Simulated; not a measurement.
# B6Pb8, a composed functional: a self-consistent calculation at fixed positions

Program: an electronic-structure code (development build), plane waves with its own PAW datasets. The cell is a known structure type with other elements put in, at an estimated volume. It was generated, and needn't be a real material.

## Input

Lengths are in Å, energies in eV and positions fractional. Keys for the starting density, mixing and convergence are left out.

```yaml
crystal:
  lattice:
    - [4.24715, 3.223915, 0.0]
    - [4.24715, -3.223915, 0.0]
    - [2.379533, 0.0, -10.054372]
  atoms:
    - { symbol: B, position: [0.1554, 0.3094, 0.5604] }
    - { symbol: B, position: [0.6906, 0.8446, 0.9396] }
    - { symbol: B, position: [0.8446, 0.6906, 0.4396] }
    - { symbol: B, position: [0.3094, 0.1554, 0.0604] }
    - { symbol: Pb, position: [0.7719, 0.6329, 0.7136] }
    - { symbol: Pb, position: [0.3671, 0.2281, 0.7864] }
    - { symbol: Pb, position: [0.2281, 0.3671, 0.2864] }
    - { symbol: Pb, position: [0.6329, 0.7719, 0.2136] }
    - { symbol: B, position: [0.9358, 0.0642, 0.75] }
    - { symbol: B, position: [0.0642, 0.9358, 0.25] }
    - { symbol: Pb, position: [0.2923, 0.7961, 0.5165] }
    - { symbol: Pb, position: [0.2039, 0.7077, 0.9835] }
    - { symbol: Pb, position: [0.7077, 0.2039, 0.4835] }
    - { symbol: Pb, position: [0.7961, 0.2923, 0.0165] }
kpoints:
  mp_grid: { grid: [4, 4, 2], shift: [0.5, 0.5, 0.5] }
magnetization:
  spin_polarized: false
scf:
  occupations: { method: cold, width: 0.0311 }
  lower_state_search: "off"
hamiltonian:
  pseudopotentials: { kind: paw }
  xc: { exchange: r2scan, correlation: pbesol }
basis:
  ecutwfc: 500
```

## Result

- Free energy: -96408.7930 eV per cell, -6886.3424 eV per atom (its zero depends on the PAW datasets)
- Energy extrapolated to zero smearing: -96408.7928 eV per cell
- Valence electrons: 130
- k-points at the start of the run: 10
- Spin: not polarised

Electrons near each atom are the smooth valence density's integral over a sphere (radii in Å: B 1.15, Pb 1.40). The spheres may overlap, only waves up to 11 Å⁻¹ are summed, and the values aren't ionic charges.

| Atom | Electrons |
|---|---|
| B 1 | 2.35 |
| B 2 | 2.35 |
| B 3 | 2.35 |
| B 4 | 2.35 |
| Pb 5 | 12.04 |
| Pb 6 | 12.04 |
| Pb 7 | 12.04 |
| Pb 8 | 12.04 |
| B 9 | 2.26 |
| B 10 | 2.26 |
| Pb 11 | 12.00 |
| Pb 12 | 12.00 |
| Pb 13 | 12.00 |
| Pb 14 | 12.00 |

Long-wave Fourier components of the smooth valence density, as its integral over the cell times exp(-iG·r), in electrons:

| h k l | d, Å | Re | Im |
|---|---|---|---|
| 0 1 0 | 5.084 | -6.07 | 0.00 |
| 1 0 0 | 5.084 | -6.07 | 0.00 |
| 0 0 2 | 5.027 | 5.57 | 0.00 |
| 0 1 1 | 4.820 | -1.09 | 0.00 |
| 1 0 1 | 4.820 | 1.09 | 0.00 |
| 0 1 -1 | 4.298 | -6.31 | 0.00 |
| 1 0 -1 | 4.298 | 6.31 | 0.00 |
| 1 1 0 | 4.133 | -2.86 | 0.00 |
| 0 1 2 | 3.858 | 16.2 | 0.00 |
| 1 0 2 | 3.858 | 16.2 | 0.00 |
| 1 1 2 | 3.629 | 33.7 | 0.00 |
| 0 1 -2 | 3.346 | -2.96 | 0.00 |
| 1 0 -2 | 3.346 | -2.96 | 0.00 |
| 1 -1 0 | 3.224 | -5.82 | 0.00 |

This state isn't known to be the ground state.
